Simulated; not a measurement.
# Fe2O6Y2, PBE +U: a self-consistent calculation at fixed positions

Program: an electronic-structure code (development build), plane waves with its own PAW datasets. The cell is a known structure type with other elements put in, at an estimated volume. It was generated, and needn't be a real material.

## Input

Lengths are in Å, energies in eV and positions fractional. Keys for the starting density, mixing and convergence are left out.

```yaml
crystal:
  lattice:
    - [0.0, 4.04326183, 4.04326183]
    - [4.04326183, 0.0, 4.04326183]
    - [4.04326183, 4.04326183, 0.0]
  atoms:
    - { symbol: Fe, position: [0.0, 0.0, 0.0], spin: 5.0 }
    - { symbol: Fe, position: [0.5, 0.5, 0.5], spin: -5.0 }
    - { symbol: O, position: [0.75, 0.25, 0.25] }
    - { symbol: O, position: [0.25, 0.75, 0.75] }
    - { symbol: O, position: [0.25, 0.75, 0.25] }
    - { symbol: O, position: [0.75, 0.25, 0.75] }
    - { symbol: O, position: [0.25, 0.25, 0.75] }
    - { symbol: O, position: [0.75, 0.75, 0.25] }
    - { symbol: "Y", position: [0.25, 0.25, 0.25] }
    - { symbol: "Y", position: [0.75, 0.75, 0.75] }
kpoints:
  mp_grid: { grid: [4, 4, 4], shift: [0.0, 0.0, 0.0] }
magnetization:
  spin_polarized: true
scf:
  occupations: { method: fermi_dirac }
hamiltonian:
  pseudopotentials: { kind: paw }
  xc: pbe
  hubbard:
    projectors: all-electron-ortho-atomic
    sites: [{ species: Fe, l: d, u_eff: 5.0 }]
basis:
  ecutwfc: 420
```

## Result

- Free energy: -20064.1851 eV per cell, -2006.4185 eV per atom (its zero depends on the PAW datasets)
- Energy extrapolated to zero smearing: -20064.1851 eV per cell
- Valence electrons: 90
- k-points at the start of the run: 8
- Spin: collinear
- Total spin moment of the cell: about 0.0 μB

Electrons near each atom are the smooth valence density's integral over a sphere (radii in Å: Fe 1.40, O 0.95, Y 1.40). The spheres may overlap, only waves up to 11 Å⁻¹ are summed, and the values aren't ionic charges. The spin moments are the program's own, from other spheres that don't overlap.

| Atom | Electrons | Spin moment, μB |
|---|---|---|
| Fe 1 | 15.79 | 3.90 |
| Fe 2 | 15.79 | -3.90 |
| O 3 | 5.64 | 0.00 |
| O 4 | 5.64 | 0.00 |
| O 5 | 5.64 | 0.00 |
| O 6 | 5.64 | 0.00 |
| O 7 | 5.64 | 0.00 |
| O 8 | 5.64 | 0.00 |
| Y 9 | 8.46 | 0.00 |
| Y 10 | 8.46 | 0.00 |

Long-wave Fourier components of the smooth valence density, as the integral over the cell of the density times exp(-iG·r), in electrons:

| h k l | d, Å | Re | Im |
|---|---|---|---|
| 0 1 1 | 4.043 | 22.5 | 0.00 |
| 1 0 1 | 4.043 | 22.5 | 0.00 |
| 1 1 0 | 4.043 | 22.5 | 0.00 |
| 1 2 1 | 2.859 | 22.6 | 0.00 |
| 2 1 1 | 2.859 | 22.6 | 0.00 |
| 0 1 -1 | 2.859 | 22.6 | 0.00 |
| 1 0 -1 | 2.859 | 22.6 | 0.00 |
| 1 1 2 | 2.859 | 22.6 | 0.00 |
| 1 -1 0 | 2.859 | 22.6 | 0.00 |
| 0 0 2 | 2.334 | -10.4 | 0.00 |
| 0 2 0 | 2.334 | -10.4 | 0.00 |
| 2 0 0 | 2.334 | -10.4 | 0.00 |
| 2 2 2 | 2.334 | -10.4 | 0.00 |
| 0 2 2 | 2.022 | 40.9 | 0.00 |

This state isn't known to be the ground state.
